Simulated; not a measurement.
# BaMg4P3, HSE06: a self-consistent calculation at fixed positions

Program: an electronic-structure code (development build), plane waves with its own PAW datasets. The cell is a known structure type with other elements put in, then strained and with its atoms displaced. It was generated, and needn't be a real material.

## Input

Lengths are in Å, energies in eV and positions fractional. Keys for the starting density, mixing and convergence are left out.

```yaml
crystal:
  lattice:
    - [4.821411, -0.03919, -0.071266]
    - [-0.03919, 4.740984, 0.000754]
    - [-0.133136, 0.001408, 8.781437]
  atoms:
    - { symbol: Ba, position: [0.984659, 0.014877, 0.995429] }
    - { symbol: Mg, position: [0.979059, 0.554226, 0.296584] }
    - { symbol: Mg, position: [0.509339, 0.929063, 0.346881] }
    - { symbol: Mg, position: [0.021357, 0.537424, 0.707728] }
    - { symbol: Mg, position: [0.570396, 0.997843, 0.69003] }
    - { symbol: P, position: [0.076621, 0.937575, 0.496751] }
    - { symbol: P, position: [0.483449, 0.470098, 0.161671] }
    - { symbol: P, position: [0.505274, 0.496251, 0.873212] }
kpoints:
  mp_grid: { grid: [3, 3, 1], shift: [0, 0, 0] }
magnetization:
  spin_polarized: false
scf:
  occupations: { method: cold, width: 0.0649 }
hamiltonian:
  pseudopotentials: { kind: paw }
  xc: hse06
basis:
  ecutwfc: 420
```

## Result

The hybrid ran on the mesh above. Its free energy and density were then corrected to a 4×4×2 mesh, by adding the change that a PBE run showed between the two meshes.

- Free energy: -15921.8118 eV per cell, -1990.2265 eV per atom (its zero depends on the PAW datasets)
- Valence electrons: 65
- k-points at the start of the run: 5
- Spin: not polarised

Electrons near each atom are the smooth valence density's integral over a sphere (radii in Å: Ba 1.40, Mg 1.40, P 1.39). The spheres may overlap, only waves up to 11 Å⁻¹ are summed, and the values aren't ionic charges.

| Atom | Electrons |
|---|---|
| Ba 1 | 7.37 |
| Mg 2 | 8.91 |
| Mg 3 | 8.90 |
| Mg 4 | 8.84 |
| Mg 5 | 8.81 |
| P 6 | 4.40 |
| P 7 | 4.37 |
| P 8 | 4.32 |

Long-wave Fourier components of the smooth valence density, as its integral over the cell times exp(-iG·r), in electrons:

| h k l | d, Å | Re | Im |
|---|---|---|---|
| 0 0 1 | 8.778 | -4.50 | 0.65 |
| 1 0 0 | 4.819 | 3.00 | 2.82 |
| 0 1 0 | 4.740 | 2.35 | 8.52 |
| 0 0 2 | 4.389 | -15.3 | 3.27 |
| 1 0 -1 | 4.279 | 3.13 | -0.06 |
| 1 0 1 | 4.172 | 0.68 | 0.75 |
| 0 1 -1 | 4.171 | -7.10 | -7.05 |
| 0 1 1 | 4.171 | -0.86 | -3.65 |
| 1 -1 0 | 3.408 | -17.0 | 1.38 |
| 1 1 0 | 3.352 | -16.9 | 4.95 |
| 1 0 -2 | 3.295 | 1.47 | -1.02 |
| 0 1 -2 | 3.221 | 14.7 | -5.07 |
| 0 1 2 | 3.221 | 7.30 | -3.02 |
| 1 -1 -1 | 3.200 | 17.3 | 1.98 |

This state isn't known to be the ground state.
